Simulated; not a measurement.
# IrLuBa2O6, r2SCAN +U: a self-consistent calculation at fixed positions

Program: an electronic-structure code (development build), plane waves with its own PAW datasets. The cell is a known structure type with other elements put in, at an estimated volume. It was generated, and needn't be a real material.

## Input

Lengths are in Å, energies in eV and positions fractional. Keys for the starting density, mixing and convergence are left out.

```yaml
crystal:
  lattice:
    - [0.0, 4.12770955, 4.12770955]
    - [4.12770955, 0.0, 4.12770955]
    - [4.12770955, 4.12770955, 0.0]
  atoms:
    - { symbol: Ir, position: [0.0, 0.0, 0.0], spin: 1.0 }
    - { symbol: Lu, position: [0.5, 0.5, 0.5] }
    - { symbol: Ba, position: [0.25, 0.25, 0.25] }
    - { symbol: Ba, position: [0.75, 0.75, 0.75] }
    - { symbol: O, position: [0.766491619, 0.233508381, 0.233508381] }
    - { symbol: O, position: [0.233508381, 0.766491619, 0.766491619] }
    - { symbol: O, position: [0.233508381, 0.766491619, 0.233508381] }
    - { symbol: O, position: [0.766491619, 0.233508381, 0.766491619] }
    - { symbol: O, position: [0.233508381, 0.233508381, 0.766491619] }
    - { symbol: O, position: [0.766491619, 0.766491619, 0.233508381] }
kpoints:
  mp_grid: { grid: [4, 4, 4], shift: [0.0, 0.0, 0.0] }
magnetization:
  spin_polarized: true
scf:
  occupations: { method: fermi_dirac }
hamiltonian:
  pseudopotentials: { kind: paw }
  xc: r2scan
  hubbard:
    sites: [{ species: Ir, l: d, u_eff: 3.28 }]
    projectors: all-electron-ortho-atomic
basis:
  ecutwfc: 500
```

## Result

- Free energy: -42040.7794 eV per cell, -4204.0779 eV per atom (its zero depends on the PAW datasets)
- Energy extrapolated to zero smearing: -42040.7732 eV per cell
- Valence electrons: 98
- k-points at the start of the run: 36 (the crystal's symmetry wasn't imposed)
- Spin: collinear
- Total spin moment of the cell: about 2.0 μB

Electrons near each atom are the smooth valence density's integral over a sphere (radii in Å: Ir 1.40, Lu 1.40, Ba 1.40, O 0.95). The spheres may overlap, only waves up to 11 Å⁻¹ are summed, and the values aren't ionic charges. The spin moments are the program's own, from other spheres that don't overlap.

| Atom | Electrons | Spin moment, μB |
|---|---|---|
| Ir 1 | 16.94 | 0.85 |
| Lu 2 | 23.19 | 0.01 |
| Ba 3 | 7.37 | 0.01 |
| Ba 4 | 7.37 | 0.01 |
| O 5 | 5.77 | 0.11 |
| O 6 | 5.77 | 0.11 |
| O 7 | 5.77 | 0.11 |
| O 8 | 5.77 | 0.11 |
| O 9 | 5.77 | 0.11 |
| O 10 | 5.77 | 0.11 |

Eigenvalues of the Hubbard occupation matrices (spin up; spin down):

- Ir 1 5d: 0.48 0.48 0.99 0.99 0.99; 0.44 0.44 0.48 0.48 0.95

Long-wave Fourier components of the smooth valence density, as its integral over the cell times exp(-iG·r), in electrons:

| h k l | d, Å | Re | Im |
|---|---|---|---|
| 0 0 1 | 4.766 | -4.36 | 0.00 |
| 0 1 0 | 4.766 | -4.35 | 0.00 |
| 1 0 0 | 4.766 | -4.35 | 0.00 |
| 1 1 1 | 4.766 | -4.34 | 0.00 |
| 0 1 1 | 4.128 | 32.2 | 0.00 |
| 1 0 1 | 4.128 | 32.2 | 0.00 |
| 1 1 0 | 4.128 | 32.2 | 0.00 |
| 1 2 1 | 2.919 | 24.3 | 0.00 |
| 2 1 1 | 2.919 | 24.3 | 0.00 |
| 0 1 -1 | 2.919 | 24.2 | 0.00 |
| 1 0 -1 | 2.919 | 24.2 | 0.00 |
| 1 1 2 | 2.919 | 24.2 | 0.00 |
| 1 -1 0 | 2.919 | 24.3 | 0.00 |
| 0 1 2 | 2.489 | -8.16 | 0.00 |

This state isn't known to be the ground state.
